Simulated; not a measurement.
# CaI2, r2SCAN: a self-consistent calculation at fixed positions

Program: an electronic-structure code (development build), plane waves with its own PAW datasets. The cell matches entry 1010836 of the Crystallography Open Database, at 1.000 times its volume per atom.

## Input

Lengths are in Å, energies in eV and positions fractional. Keys for the starting density, mixing and convergence are left out.

```yaml
crystal:
  lattice:
    - [2.240376, 3.880442, 0.0]
    - [-2.240376, 3.880442, 0.0]
    - [0.0, 0.0, 6.961169]
  atoms:
    - { symbol: Ca, position: [0.0, 0.0, 0.0] }
    - { symbol: I, position: [0.33333, 0.33334, 0.25] }
    - { symbol: I, position: [0.66667, 0.66666, 0.75] }
kpoints:
  mp_grid: { grid: [5, 5, 3], shift: [0.0, 0.0, 0.0] }
magnetization:
  spin_polarized: false
scf:
  occupations: { method: fermi_dirac }
  lower_state_search: "off"
hamiltonian:
  pseudopotentials: { kind: paw }
  xc: r2scan
basis:
  ecutwfc: 500
```

## Result

- Free energy: -16883.3023 eV per cell, -5627.7674 eV per atom (its zero depends on the PAW datasets)
- Energy extrapolated to zero smearing: -16883.3023 eV per cell
- Valence electrons: 44
- k-points at the start of the run: 12
- Spin: not polarised

Electrons near each atom are the smooth valence density's integral over a sphere (radii in Å: Ca 1.40, I 1.40). The spheres may overlap, only waves up to 11 Å⁻¹ are summed, and the values aren't ionic charges.

| Atom | Electrons |
|---|---|
| Ca 1 | 8.36 |
| I 2 | 15.16 |
| I 3 | 15.16 |

Long-wave Fourier components of the smooth valence density, as its integral over the cell times exp(-iG·r), in electrons:

| h k l | d, Å | Re | Im |
|---|---|---|---|
| 0 0 1 | 6.961 | 8.52 | 0.00 |
| 0 1 0 | 3.880 | -5.60 | 0.00 |
| 1 0 0 | 3.880 | -5.60 | 0.00 |
| 1 1 0 | 3.880 | -5.60 | 0.00 |
| 0 0 2 | 3.481 | -16.5 | 0.00 |
| 1 1 1 | 3.389 | 25.4 | 0.00 |
| 1 1 -1 | 3.389 | -13.3 | 0.00 |
| 0 1 1 | 3.389 | -13.3 | 0.00 |
| 0 1 -1 | 3.389 | 25.4 | 0.00 |
| 1 0 1 | 3.389 | -13.3 | 0.00 |
| 1 0 -1 | 3.389 | 25.4 | 0.00 |
| 1 1 2 | 2.591 | 13.8 | 0.00 |
| 1 1 -2 | 2.591 | 13.6 | 0.00 |
| 0 1 2 | 2.591 | 13.6 | 0.00 |

This state isn't known to be the ground state.
